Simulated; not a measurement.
# GdAg3B, PBE: a self-consistent calculation at fixed positions

Program: an electronic-structure code (development build), plane waves with its own PAW datasets. The cell is a known structure type with other elements put in, then strained and with its atoms displaced. It was generated, and needn't be a real material.

## Input

Lengths are in Å, energies in eV and positions fractional. Keys for the starting density, mixing and convergence are left out.

```yaml
crystal:
  lattice:
    - [4.291917, -0.009171, 0.018744]
    - [-0.009171, 4.3327, 0.041678]
    - [0.018744, 0.041678, 4.357661]
  atoms:
    - { symbol: Gd, position: [0.992505, 0.992061, 0.019687] }
    - { symbol: Ag, position: [0.021253, 0.489803, 0.512672] }
    - { symbol: Ag, position: [0.502966, 0.003039, 0.511968] }
    - { symbol: Ag, position: [0.480157, 0.508811, 0.99612] }
    - { symbol: B, position: [0.486431, 0.495027, 0.488583] }
kpoints:
  mp_grid: { grid: [4, 4, 4], shift: [0.5, 0.5, 0.5] }
magnetization:
  spin_polarized: false
scf:
  occupations: { method: fermi_dirac }
  lower_state_search: "off"
hamiltonian:
  pseudopotentials: { kind: paw }
  xc: pbe
basis:
  ecutwfc: 420
```

## Result

- Free energy: -32251.5386 eV per cell, -6450.3077 eV per atom (its zero depends on the PAW datasets)
- Energy extrapolated to zero smearing: -32251.0662 eV per cell
- Valence electrons: 78
- k-points at the start of the run: 32
- Spin: not polarised

Electrons near each atom are the smooth valence density's integral over a sphere (radii in Å: Gd 1.40, Ag 1.40, B 1.15). The spheres may overlap, only waves up to 11 Å⁻¹ are summed, and the values aren't ionic charges.

| Atom | Electrons |
|---|---|
| Gd 1 | 15.90 |
| Ag 2 | 18.44 |
| Ag 3 | 18.39 |
| Ag 4 | 18.39 |
| B 5 | 3.14 |

Long-wave Fourier components of the smooth valence density, as its integral over the cell times exp(-iG·r), in electrons:

| h k l | d, Å | Re | Im |
|---|---|---|---|
| 0 0 1 | 4.357 | -4.09 | 0.94 |
| 0 1 0 | 4.332 | -4.04 | 0.18 |
| 1 0 0 | 4.292 | -4.10 | -3.22 |
| 0 1 1 | 3.102 | -0.59 | 0.79 |
| 1 0 1 | 3.071 | -0.31 | -0.98 |
| 1 -1 0 | 3.056 | -0.60 | 4.86 |
| 1 0 -1 | 3.044 | -0.75 | 1.95 |
| 0 1 -1 | 3.043 | -0.90 | 3.91 |
| 1 1 0 | 3.042 | -0.71 | 3.46 |
| 1 1 1 | 2.518 | 40.3 | -2.27 |
| 1 -1 -1 | 2.510 | 40.1 | 2.31 |
| 1 -1 1 | 2.493 | 39.4 | -2.81 |
| 1 1 -1 | 2.472 | 39.6 | 2.85 |
| 0 0 2 | 2.179 | 35.5 | -4.16 |

This state isn't known to be the ground state.
